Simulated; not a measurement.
# NiCoBi4, PBE: a self-consistent calculation at fixed positions

Program: an electronic-structure code (development build), plane waves with its own PAW datasets. The cell is a crystal's, with a point defect. It was generated, and needn't be a real material.

## Input

Lengths are in Å, energies in eV and positions fractional. Keys for the starting density, mixing and convergence are left out.

```yaml
crystal:
  lattice:
    - [0.075035, 4.027072, 0.124094]
    - [6.460202, -1.89464, -0.057027]
    - [1.061975, -0.146665, -5.557839]
  atoms:
    - { symbol: Ni, position: [0.263822, 0.499142, 0.69729] }
    - { symbol: Co, position: [0.777548, 0.538172, 0.346347] }
    - { symbol: Bi, position: [0.36716, 0.822765, 0.270727] }
    - { symbol: Bi, position: [0.595208, 0.177609, 0.698716] }
    - { symbol: Bi, position: [0.107953, 0.275929, 0.20894] }
    - { symbol: Bi, position: [0.842058, 0.699423, 0.816136] }
kpoints:
  mp_grid: { grid: [5, 3, 3], shift: [0.5, 0.5, 0.0] }
magnetization:
  spin_polarized: false
scf:
  occupations: { method: fermi_dirac }
  lower_state_search: "off"
hamiltonian:
  pseudopotentials: { kind: paw }
  xc: pbe
basis:
  ecutwfc: 420
```

## Result

- Free energy: -60551.2855 eV per cell, -10091.8809 eV per atom (its zero depends on the PAW datasets)
- Energy extrapolated to zero smearing: -60551.2211 eV per cell
- Valence electrons: 95
- k-points at the start of the run: 23
- Spin: not polarised

Electrons near each atom are the smooth valence density's integral over a sphere (radii in Å: Ni 1.38, Co 1.39, Bi 1.40). The spheres may overlap, only waves up to 11 Å⁻¹ are summed, and the values aren't ionic charges.

| Atom | Electrons |
|---|---|
| Ni 1 | 17.60 |
| Co 2 | 16.55 |
| Bi 3 | 12.82 |
| Bi 4 | 12.78 |
| Bi 5 | 12.76 |
| Bi 6 | 12.87 |

Long-wave Fourier components of the smooth valence density, as its integral over the cell times exp(-iG·r), in electrons:

| h k l | d, Å | Re | Im |
|---|---|---|---|
| 0 1 0 | 6.378 | -27.0 | 3.20 |
| 0 0 1 | 5.551 | -11.6 | 1.70 |
| 0 1 1 | 4.643 | 11.4 | -3.45 |
| 1 0 0 | 3.887 | -0.59 | -0.85 |
| 0 1 -1 | 3.843 | 7.05 | 5.57 |
| 1 -1 0 | 3.782 | -4.61 | -0.30 |
| 1 -1 -1 | 3.304 | 10.2 | 0.67 |
| 0 2 0 | 3.189 | 0.64 | -8.14 |
| 1 0 -1 | 3.186 | 3.88 | 4.16 |
| 1 0 1 | 3.182 | 7.20 | -8.07 |
| 0 2 1 | 3.022 | 0.87 | 8.48 |
| 1 1 0 | 2.993 | -13.4 | -0.67 |
| 1 -1 1 | 2.973 | -0.01 | 5.22 |
| 1 -2 0 | 2.854 | -19.7 | -1.65 |

This state isn't known to be the ground state.
